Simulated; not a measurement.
# AuGd2Al6Si4, r2SCAN: a self-consistent calculation at fixed positions

Program: an electronic-structure code (development build), plane waves with its own PAW datasets. The cell is a crystal's, with a point defect. It was generated, and needn't be a real material.

## Input

Lengths are in Å, energies in eV and positions fractional. Keys for the starting density, mixing and convergence are left out.

```yaml
crystal:
  lattice:
    - [4.341725, 0.025389, -0.080545]
    - [-2.148875, 3.691692, 0.062873]
    - [-2.488891, 1.327518, 17.522064]
  atoms:
    - { symbol: Au, position: [0.960474, 0.930796, 0.982097] }
    - { symbol: Gd, position: [0.459201, 0.596402, 0.308128] }
    - { symbol: Al, position: [0.570938, 0.415058, 0.6927] }
    - { symbol: Si, position: [0.197449, 0.882152, 0.424473] }
    - { symbol: Si, position: [0.806853, 0.100209, 0.595932] }
    - { symbol: Si, position: [0.71686, 0.235364, 0.197762] }
    - { symbol: Si, position: [0.176863, 0.672392, 0.797609] }
    - { symbol: Al, position: [0.783068, 0.053439, 0.446109] }
    - { symbol: Al, position: [0.240153, 0.810302, 0.562227] }
    - { symbol: Al, position: [0.690158, 0.377708, 0.044369] }
    - { symbol: Al, position: [0.247742, 0.638934, 0.948764] }
    - { symbol: Gd, position: [0.04378, 0.966612, 0.151822] }
    - { symbol: Al, position: [0.884276, 0.938088, 0.837641] }
kpoints:
  mp_grid: { grid: [5, 5, 1], shift: [0.0, 0.0, 0.0] }
magnetization:
  spin_polarized: false
scf:
  occupations: { method: fermi_dirac, width: 0.1137 }
  lower_state_search: standard
hamiltonian:
  pseudopotentials: { kind: paw }
  xc: r2scan
basis:
  ecutwfc: 500
```

## Result

- Free energy: -37637.3400 eV per cell, -2895.1800 eV per atom (its zero depends on the PAW datasets)
- Energy extrapolated to zero smearing: -37637.1053 eV per cell
- Valence electrons: 89
- k-points at the start of the run: 13
- Spin: not polarised

Electrons near each atom are the smooth valence density's integral over a sphere (radii in Å: Au 1.40, Gd 1.40, Al 1.40, Si 1.40). The spheres may overlap, only waves up to 11 Å⁻¹ are summed, and the values aren't ionic charges.

| Atom | Electrons |
|---|---|
| Au 1 | 18.31 |
| Gd 2 | 15.79 |
| Al 3 | 1.64 |
| Si 4 | 3.55 |
| Si 5 | 3.37 |
| Si 6 | 3.62 |
| Si 7 | 3.29 |
| Al 8 | 2.21 |
| Al 9 | 2.23 |
| Al 10 | 2.33 |
| Al 11 | 2.24 |
| Gd 12 | 16.09 |
| Al 13 | 2.10 |

Long-wave Fourier components of the smooth valence density, as its integral over the cell times exp(-iG·r), in electrons:

| h k l | d, Å | Re | Im |
|---|---|---|---|
| 0 0 1 | 17.464 | 18.9 | -22.9 |
| 0 0 2 | 8.732 | 1.94 | -0.69 |
| 0 0 3 | 5.821 | 10.3 | 7.56 |
| 0 0 4 | 4.366 | 4.06 | 2.73 |
| 1 0 0 | 3.748 | 14.7 | -1.93 |
| 1 0 -1 | 3.740 | 27.9 | -1.14 |
| 1 -1 -1 | 3.725 | 14.1 | 4.34 |
| 0 1 0 | 3.692 | 16.6 | 15.8 |
| 0 1 1 | 3.674 | 23.7 | 4.39 |
| 1 -1 0 | 3.668 | 26.7 | 0.70 |
| 1 -1 -2 | 3.619 | 14.0 | -5.97 |
| 1 0 1 | 3.593 | 18.9 | 6.85 |
| 1 0 -2 | 3.572 | 15.4 | 19.4 |
| 0 1 -1 | 3.553 | 13.2 | 4.04 |

This state isn't known to be the ground state.
